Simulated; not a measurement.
# P2Zr, r2SCANh: a self-consistent calculation at fixed positions

Program: an electronic-structure code (development build), plane waves with its own PAW datasets. The cell is a known structure type with other elements put in, at an estimated volume. It was generated, and needn't be a real material.

## Input

Lengths are in Å, energies in eV and positions fractional. Keys for the starting density, mixing and convergence are left out.

```yaml
crystal:
  lattice:
    - [-2.148151, 2.148151, 2.743118]
    - [2.148151, -2.148151, 2.743118]
    - [2.148151, 2.148151, -2.743118]
  atoms:
    - { symbol: P, position: [0.75, 0.25, 0.5] }
    - { symbol: P, position: [0.25, 0.75, 0.5] }
    - { symbol: Zr, position: [0.0, 0.0, 0.0] }
kpoints:
  mp_grid: { grid: [3, 3, 4], shift: [0, 0, 0] }
magnetization:
  spin_polarized: false
scf:
  occupations: { method: fermi_dirac, width: 0.0106 }
hamiltonian:
  pseudopotentials: { kind: paw }
  xc: r2scanh
basis:
  ecutwfc: 500
```

## Result

The hybrid ran on the mesh above. Its free energy and density were then corrected to a 5×5×6 mesh, by adding the change that an r2SCAN run showed between the two meshes.

- Free energy: -5713.4839 eV per cell, -1904.4946 eV per atom (its zero depends on the PAW datasets)
- Valence electrons: 22
- k-points at the start of the run: 14
- Spin: not polarised

Electrons near each atom are the smooth valence density's integral over a sphere (radii in Å: P 1.39, Zr 1.40). The spheres may overlap, only waves up to 11 Å⁻¹ are summed, and the values aren't ionic charges.

| Atom | Electrons |
|---|---|
| P 1 | 4.82 |
| P 2 | 4.82 |
| Zr 3 | 10.47 |

Long-wave Fourier components of the smooth valence density, as its integral over the cell times exp(-iG·r), in electrons:

| h k l | d, Å | Re | Im |
|---|---|---|---|
| 0 1 0 | 3.382 | 6.76 | 0.00 |
| 0 1 -1 | 3.382 | 6.76 | 0.00 |
| 1 0 0 | 3.382 | 6.76 | 0.00 |
| 1 0 -1 | 3.382 | 6.76 | 0.00 |
| 0 0 1 | 3.038 | 2.30 | 0.00 |
| 1 -1 0 | 3.038 | 2.31 | 0.00 |
| 1 1 -1 | 2.743 | 2.32 | 0.00 |
| 1 -1 1 | 2.148 | 4.62 | 0.00 |
| 1 -1 -1 | 2.148 | 4.62 | 0.00 |
| 0 2 -1 | 2.036 | 4.07 | 0.00 |
| 1 1 0 | 2.036 | 4.07 | 0.00 |
| 1 1 -2 | 2.036 | 4.09 | 0.00 |
| 2 0 -1 | 2.036 | 4.07 | 0.00 |
| 0 1 1 | 1.813 | 2.45 | 0.00 |

This state isn't known to be the ground state.
